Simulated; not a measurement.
# Si2ThOs2, a composed functional: a self-consistent calculation at fixed positions

Program: an electronic-structure code (development build), plane waves with its own PAW datasets. The cell is strained, with displaced atoms. It was generated, and needn't be a real material.

## Input

Lengths are in Å, energies in eV and positions fractional. Keys for the starting density, mixing and convergence are left out.

```yaml
crystal:
  lattice:
    - [-0.03268, 4.207067, -0.012297]
    - [4.203688, -0.03268, 0.023661]
    - [2.057803, 2.10159, -4.901456]
  atoms:
    - { symbol: Si, position: [0.376437, 0.340474, 0.282267] }
    - { symbol: Si, position: [0.623871, 0.588409, 0.749109] }
    - { symbol: Th, position: [0.001955, 0.022468, 0.991366] }
    - { symbol: Os, position: [0.779791, 0.235528, 0.502986] }
    - { symbol: Os, position: [0.268912, 0.695, 0.496889] }
kpoints:
  mp_grid: { grid: [5, 5, 4], shift: [0.0, 0.5, 0.5] }
magnetization:
  spin_polarized: false
scf:
  occupations: { method: methfessel_paxton, width: 0.0597 }
  lower_state_search: "off"
hamiltonian:
  pseudopotentials: { kind: paw }
  xc:
    exchange: { pbe: { weight: 1.0, kappa: 0.491, mu: 0.2669 } }
    correlation: pbe
basis:
  ecutwfc: 420
```

## Result

- Free energy: -37441.8021 eV per cell, -7488.3604 eV per atom (its zero depends on the PAW datasets)
- Energy extrapolated to zero smearing: -37441.8020 eV per cell
- Valence electrons: 52
- k-points at the start of the run: 50
- Spin: not polarised

Electrons near each atom are the smooth valence density's integral over a sphere (radii in Å: Si 1.40, Th 1.40, Os 1.40). The spheres may overlap, only waves up to 11 Å⁻¹ are summed, and the values aren't ionic charges.

| Atom | Electrons |
|---|---|
| Si 1 | 4.34 |
| Si 2 | 4.04 |
| Th 3 | 8.58 |
| Os 4 | 15.22 |
| Os 5 | 15.25 |

Long-wave Fourier components of the smooth valence density, as its integral over the cell times exp(-iG·r), in electrons:

| h k l | d, Å | Re | Im |
|---|---|---|---|
| 0 0 1 | 4.907 | -18.6 | 0.45 |
| 0 1 0 | 3.879 | 0.33 | -2.10 |
| 1 0 1 | 3.874 | 2.31 | 0.69 |
| 1 0 0 | 3.858 | 3.90 | -0.19 |
| 0 1 1 | 3.848 | 6.72 | -0.10 |
| 1 -1 0 | 2.997 | -11.0 | 6.68 |
| 1 1 1 | 2.950 | -11.9 | -1.26 |
| 0 1 -1 | 2.596 | 5.28 | 0.17 |
| 1 0 2 | 2.590 | 4.88 | -0.14 |
| 1 0 -1 | 2.575 | 3.42 | -0.04 |
| 1 -1 1 | 2.571 | 16.6 | -5.03 |
| 0 1 2 | 2.568 | 1.25 | -0.61 |
| 1 -1 -1 | 2.544 | 16.2 | -5.23 |
| 1 1 0 | 2.533 | 17.1 | 0.59 |

This state isn't known to be the ground state.
